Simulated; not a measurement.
# Cd2Cu2B2, PBE: a self-consistent calculation at fixed positions

Program: an electronic-structure code (development build), plane waves with its own PAW datasets. The cell is a known structure type with other elements put in, then strained and with its atoms displaced. It was generated, and needn't be a real material.

## Input

Lengths are in Å, energies in eV and positions fractional. Keys for the starting density, mixing and convergence are left out.

```yaml
crystal:
  lattice:
    - [3.835199, 0.015925, 0.028255]
    - [-1.903808, 3.344844, -0.055076]
    - [0.054019, -0.090398, 7.252912]
  atoms:
    - { symbol: Cd, position: [0.010508, 0.028145, 0.011749] }
    - { symbol: Cd, position: [0.99485, 0.971049, 0.508754] }
    - { symbol: Cu, position: [0.341752, 0.663782, 0.243055] }
    - { symbol: Cu, position: [0.672288, 0.374273, 0.767798] }
    - { symbol: B, position: [0.372338, 0.639492, 0.7754] }
    - { symbol: B, position: [0.666103, 0.344088, 0.250076] }
kpoints:
  mp_grid: { grid: [5, 5, 3], shift: [0.0, 0.0, 0.0] }
magnetization:
  spin_polarized: false
scf:
  occupations: { method: fermi_dirac }
  lower_state_search: "off"
hamiltonian:
  pseudopotentials: { kind: paw }
  xc: pbe
basis:
  ecutwfc: 420
```

## Result

- Free energy: -30066.5194 eV per cell, -5011.0866 eV per atom (its zero depends on the PAW datasets)
- Energy extrapolated to zero smearing: -30066.4860 eV per cell
- Valence electrons: 84
- k-points at the start of the run: 38
- Spin: not polarised

Electrons near each atom are the smooth valence density's integral over a sphere (radii in Å: Cd 1.40, Cu 1.40, B 1.15). The spheres may overlap, only waves up to 11 Å⁻¹ are summed, and the values aren't ionic charges.

| Atom | Electrons |
|---|---|
| Cd 1 | 18.70 |
| Cd 2 | 18.59 |
| Cu 3 | 18.66 |
| Cu 4 | 18.76 |
| B 5 | 2.54 |
| B 6 | 2.41 |

Long-wave Fourier components of the smooth valence density, as its integral over the cell times exp(-iG·r), in electrons:

| h k l | d, Å | Re | Im |
|---|---|---|---|
| 0 0 1 | 7.251 | 3.19 | -0.47 |
| 0 0 2 | 3.625 | -4.52 | -1.20 |
| 0 1 0 | 3.352 | 7.87 | 2.23 |
| 1 0 0 | 3.341 | 11.4 | 0.41 |
| 1 -1 0 | 3.317 | 16.5 | -1.25 |
| 0 1 -1 | 3.072 | -22.1 | -2.24 |
| 1 -1 1 | 3.045 | 24.0 | 5.05 |
| 1 0 1 | 3.035 | -24.3 | 0.05 |
| 1 0 -1 | 3.034 | 21.7 | -1.21 |
| 0 1 1 | 3.014 | 18.7 | -8.32 |
| 1 -1 -1 | 2.988 | -25.3 | 0.44 |
| 0 1 -2 | 2.492 | 36.8 | 2.61 |
| 1 -1 2 | 2.478 | 36.2 | -3.35 |
| 1 0 2 | 2.458 | 33.4 | -4.72 |

This state isn't known to be the ground state.
